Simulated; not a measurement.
# S2Au3Cs, r2SCAN: a self-consistent calculation at fixed positions

Program: an electronic-structure code (development build), plane waves with its own PAW datasets. The cell is strained, with displaced atoms. It was generated, and needn't be a real material.

## Input

Lengths are in Å, energies in eV and positions fractional. Keys for the starting density, mixing and convergence are left out.

```yaml
crystal:
  lattice:
    - [5.934438, -0.098532, 0.071057]
    - [-3.05255, 5.303298, 0.043299]
    - [0.058296, 0.074675, 5.24968]
  atoms:
    - { symbol: S, position: [0.657812, 0.340437, 0.291217] }
    - { symbol: S, position: [0.335565, 0.67214, 0.712794] }
    - { symbol: Au, position: [0.517855, 0.00391, 0.003209] }
    - { symbol: Au, position: [0.97644, 0.478483, 0.0124] }
    - { symbol: Au, position: [0.501571, 0.510876, 0.989434] }
    - { symbol: Cs, position: [0.008831, 0.018088, 0.501346] }
kpoints:
  mp_grid: { grid: [4, 4, 4], shift: [0.0, 0.5, 0.5] }
magnetization:
  spin_polarized: false
scf:
  occupations: { method: fermi_dirac }
  lower_state_search: "off"
hamiltonian:
  pseudopotentials: { kind: paw }
  xc: r2scan
basis:
  ecutwfc: 500
```

## Result

- Free energy: -46991.0096 eV per cell, -7831.8349 eV per atom (its zero depends on the PAW datasets)
- Energy extrapolated to zero smearing: -46991.0096 eV per cell
- Valence electrons: 78
- k-points at the start of the run: 32
- Spin: not polarised

Electrons near each atom are the smooth valence density's integral over a sphere (radii in Å: S 1.32, Au 1.40, Cs 1.40). The spheres may overlap, only waves up to 11 Å⁻¹ are summed, and the values aren't ionic charges.

| Atom | Electrons |
|---|---|
| S 1 | 5.71 |
| S 2 | 5.59 |
| Au 3 | 17.96 |
| Au 4 | 18.13 |
| Au 5 | 18.04 |
| Cs 6 | 6.68 |

Long-wave Fourier components of the smooth valence density, as the integral over the cell of the density times exp(-iG·r), in electrons:

| h k l | d, Å | Re | Im |
|---|---|---|---|
| 0 1 0 | 5.250 | -14.6 | -1.96 |
| 0 0 1 | 5.247 | 39.7 | -0.43 |
| 1 -1 0 | 5.239 | -14.3 | 2.23 |
| 1 0 0 | 5.092 | -15.0 | 3.85 |
| 0 1 1 | 3.768 | -23.1 | -0.60 |
| 1 0 1 | 3.720 | -11.2 | 2.33 |
| 1 -1 1 | 3.719 | -23.1 | 3.63 |
| 1 -1 -1 | 3.696 | -11.1 | -0.21 |
| 0 1 -1 | 3.657 | -10.7 | -0.87 |
| 1 0 -1 | 3.592 | -22.2 | 5.33 |
| 1 -2 0 | 3.059 | -3.59 | -1.16 |
| 1 1 0 | 2.971 | -3.21 | -3.16 |
| 2 -1 0 | 2.965 | -3.80 | -4.32 |
| 1 -2 -1 | 2.659 | -13.9 | -1.14 |

This state isn't known to be the ground state.
